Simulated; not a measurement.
# Pd4Lu4Pb2, PBE: a self-consistent calculation at fixed positions

Program: an electronic-structure code (development build), plane waves with its own PAW datasets. The cell is strained, with displaced atoms. It was generated, and needn't be a real material.

## Input

Lengths are in Å, energies in eV and positions fractional. Keys for the starting density, mixing and convergence are left out.

```yaml
crystal:
  lattice:
    - [7.814253, 0.05121, 0.019243]
    - [0.05121, 7.606256, 0.031684]
    - [0.008905, 0.014662, 3.59048]
  atoms:
    - { symbol: Pd, position: [0.351444, 0.833421, 0.037889] }
    - { symbol: Pd, position: [0.143225, 0.368025, 0.027972] }
    - { symbol: Pd, position: [0.643533, 0.146967, 0.030737] }
    - { symbol: Pd, position: [0.865875, 0.68641, 0.995759] }
    - { symbol: Lu, position: [0.176814, 0.658958, 0.51839] }
    - { symbol: Lu, position: [0.30427, 0.168835, 0.55728] }
    - { symbol: Lu, position: [0.805788, 0.345611, 0.516481] }
    - { symbol: Lu, position: [0.672985, 0.837523, 0.522697] }
    - { symbol: Pb, position: [0.009136, 0.994706, 0.006891] }
    - { symbol: Pb, position: [0.481346, 0.452032, 0.028506] }
kpoints:
  mp_grid: { grid: [3, 3, 5], shift: [0.5, 0.5, 0.5] }
magnetization:
  spin_polarized: false
scf:
  occupations: { method: fermi_dirac }
  lower_state_search: "off"
hamiltonian:
  pseudopotentials: { kind: paw }
  xc: pbe
basis:
  ecutwfc: 420
```

## Result

- Free energy: -110639.8946 eV per cell, -11063.9895 eV per atom (its zero depends on the PAW datasets)
- Energy extrapolated to zero smearing: -110639.8183 eV per cell
- Valence electrons: 200
- k-points at the start of the run: 23
- Spin: not polarised

Electrons near each atom are the smooth valence density's integral over a sphere (radii in Å: Pd 1.40, Lu 1.40, Pb 1.40). The spheres may overlap, only waves up to 11 Å⁻¹ are summed, and the values aren't ionic charges.

| Atom | Electrons |
|---|---|
| Pd 1 | 17.43 |
| Pd 2 | 17.50 |
| Pd 3 | 17.48 |
| Pd 4 | 17.50 |
| Lu 5 | 23.01 |
| Lu 6 | 22.96 |
| Lu 7 | 22.88 |
| Lu 8 | 22.96 |
| Pb 9 | 12.19 |
| Pb 10 | 12.25 |

Long-wave Fourier components of the smooth valence density, as its integral over the cell times exp(-iG·r), in electrons:

| h k l | d, Å | Re | Im |
|---|---|---|---|
| 1 0 0 | 7.814 | 0.98 | -3.47 |
| 0 1 0 | 7.606 | -1.01 | 0.83 |
| 1 1 0 | 5.487 | -18.1 | 10.0 |
| 1 -1 0 | 5.414 | -16.9 | -0.94 |
| 2 0 0 | 3.907 | -46.5 | -5.58 |
| 0 2 0 | 3.803 | -38.2 | 9.54 |
| 0 0 1 | 3.590 | -4.12 | 3.87 |
| 2 1 0 | 3.494 | 5.13 | 1.72 |
| 2 -1 0 | 3.457 | -3.15 | -5.35 |
| 1 2 0 | 3.437 | -22.1 | -7.75 |
| 1 -2 0 | 3.402 | 26.6 | 2.87 |
| 1 0 1 | 3.268 | 2.31 | -1.04 |
| 0 1 1 | 3.257 | 4.48 | 2.01 |
| 1 0 -1 | 3.256 | -0.09 | -3.95 |

This state isn't known to be the ground state.
